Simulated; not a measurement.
# Pr3InOReN2F6, PBE: a self-consistent calculation at fixed positions

Program: an electronic-structure code (development build), plane waves with its own PAW datasets. The cell is a stack of two films. It was generated, and needn't be a real material.

## Input

Lengths are in Å, energies in eV and positions fractional. Keys for the starting density, mixing and convergence are left out.

```yaml
crystal:
  lattice:
    - [4.788089, 0.000844, 0.044261]
    - [0.000961, 5.475979, 0.071606]
    - [0.095813, 0.136192, 10.491035]
  atoms:
    - { symbol: Pr, position: [0.250679, 0.840005, 0.337795] }
    - { symbol: Pr, position: [0.258544, 0.35885, 0.119092] }
    - { symbol: Pr, position: [0.76805, 0.351515, 0.340282] }
    - { symbol: In, position: [0.767896, 0.816976, 0.114748] }
    - { symbol: O, position: [0.241779, 0.331932, 0.342985] }
    - { symbol: Re, position: [0.820228, 0.092398, 0.703334] }
    - { symbol: "N", position: [0.54931, 0.625752, 0.883467] }
    - { symbol: "N", position: [0.126747, 0.605059, 0.534828] }
    - { symbol: F, position: [0.0799, 0.346598, 0.801502] }
    - { symbol: F, position: [0.070468, 0.886298, 0.805847] }
    - { symbol: F, position: [0.056658, 0.126998, 0.540371] }
    - { symbol: F, position: [0.578541, 0.128762, 0.880491] }
    - { symbol: F, position: [0.608364, 0.330442, 0.62406] }
    - { symbol: F, position: [0.617474, 0.883639, 0.629823] }
kpoints:
  mp_grid: { grid: [4, 4, 2], shift: [0.0, 0.0, 0.5] }
magnetization:
  spin_polarized: false
scf:
  occupations: { method: fermi_dirac }
  lower_state_search: "off"
hamiltonian:
  pseudopotentials: { kind: paw }
  xc: pbe
basis:
  ecutwfc: 420
```

## Result

- Free energy: -43444.4805 eV per cell, -3103.1772 eV per atom (its zero depends on the PAW datasets)
- Energy extrapolated to zero smearing: -43443.6698 eV per cell
- Valence electrons: 125
- k-points at the start of the run: 16
- Spin: not polarised

Electrons near each atom are the smooth valence density's integral over a sphere (radii in Å: Pr 1.40, In 1.40, O 0.95, Re 1.40, N 1.02, F 0.96). The spheres may overlap, only waves up to 11 Å⁻¹ are summed, and the values aren't ionic charges.

| Atom | Electrons |
|---|---|
| Pr 1 | 10.43 |
| Pr 2 | 10.39 |
| Pr 3 | 10.45 |
| In 4 | 11.35 |
| O 5 | 5.62 |
| Re 6 | 14.32 |
| N 7 | 4.10 |
| N 8 | 4.28 |
| F 9 | 6.60 |
| F 10 | 6.64 |
| F 11 | 6.67 |
| F 12 | 6.59 |
| F 13 | 6.73 |
| F 14 | 6.82 |

Long-wave Fourier components of the smooth valence density, as its integral over the cell times exp(-iG·r), in electrons:

| h k l | d, Å | Re | Im |
|---|---|---|---|
| 0 0 1 | 10.487 | -9.73 | 5.80 |
| 0 1 0 | 5.475 | 9.95 | -14.4 |
| 0 0 2 | 5.244 | -18.4 | -3.29 |
| 0 1 1 | 4.906 | 5.15 | 24.2 |
| 0 1 -1 | 4.802 | -9.70 | -8.61 |
| 1 0 0 | 4.787 | 7.88 | 7.22 |
| 1 0 1 | 4.386 | -21.8 | 4.42 |
| 1 0 -1 | 4.325 | 8.05 | -0.35 |
| 0 1 2 | 3.837 | -2.68 | -0.46 |
| 0 1 -2 | 3.738 | -8.82 | 11.7 |
| 1 -1 0 | 3.604 | 4.15 | 14.8 |
| 1 1 0 | 3.604 | 4.00 | 9.67 |
| 1 0 2 | 3.568 | 10.5 | -3.01 |
| 1 0 -2 | 3.504 | -20.6 | -5.28 |

This state isn't known to be the ground state.
